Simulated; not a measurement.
# P2Ni2Y, PBE: a self-consistent calculation at fixed positions

Program: an electronic-structure code (development build), plane waves with its own PAW datasets. The cell matches entry 1538586 of the Crystallography Open Database, at 1.036 times its volume per atom.

## Input

Lengths are in Å, energies in eV and positions fractional. Keys for the starting density, mixing and convergence are left out.

```yaml
crystal:
  lattice:
    - [0.0, 3.904126, 0.0]
    - [3.904126, 0.0, 0.0]
    - [1.952063, 1.952063, -4.720563]
  atoms:
    - { symbol: P, position: [0.375, 0.375, 0.25] }
    - { symbol: P, position: [0.625, 0.625, 0.75] }
    - { symbol: Ni, position: [0.75, 0.25, 0.5] }
    - { symbol: Ni, position: [0.25, 0.75, 0.5] }
    - { symbol: "Y", position: [0.0, 0.0, 0.0] }
kpoints:
  mp_grid: { grid: [5, 5, 4], shift: [0.0, 0.0, 0.5] }
magnetization:
  spin_polarized: false
scf:
  occupations: { method: fermi_dirac }
  lower_state_search: "off"
hamiltonian:
  pseudopotentials: { kind: paw }
  xc: pbe
basis:
  ecutwfc: 420
```

## Result

- Free energy: -17044.6638 eV per cell, -3408.9328 eV per atom (its zero depends on the PAW datasets)
- Energy extrapolated to zero smearing: -17044.6397 eV per cell
- Valence electrons: 57
- k-points at the start of the run: 30
- Spin: not polarised

Electrons near each atom are the smooth valence density's integral over a sphere (radii in Å: P 1.39, Ni 1.38, Y 1.40). The spheres may overlap, only waves up to 11 Å⁻¹ are summed, and the values aren't ionic charges.

| Atom | Electrons |
|---|---|
| P 1 | 4.97 |
| P 2 | 4.97 |
| Ni 3 | 18.15 |
| Ni 4 | 18.15 |
| Y 5 | 8.94 |

Long-wave Fourier components of the smooth valence density, as its integral over the cell times exp(-iG·r), in electrons:

| h k l | d, Å | Re | Im |
|---|---|---|---|
| 0 0 1 | 4.721 | -24.1 | 0.00 |
| 0 1 0 | 3.608 | 2.88 | 0.00 |
| 0 1 1 | 3.608 | 2.88 | 0.00 |
| 1 0 0 | 3.608 | 2.88 | 0.00 |
| 1 0 1 | 3.608 | 2.88 | 0.00 |
| 1 1 1 | 2.761 | -18.6 | 0.00 |
| 1 -1 0 | 2.761 | -18.6 | 0.00 |
| 0 1 2 | 2.450 | 5.41 | 0.00 |
| 0 1 -1 | 2.450 | 5.42 | 0.00 |
| 1 0 2 | 2.450 | 5.41 | 0.00 |
| 1 0 -1 | 2.450 | 5.42 | 0.00 |
| 1 1 0 | 2.383 | 27.7 | 0.00 |
| 1 1 2 | 2.383 | 27.7 | 0.00 |
| 1 -1 1 | 2.383 | 27.7 | 0.00 |

This state isn't known to be the ground state.
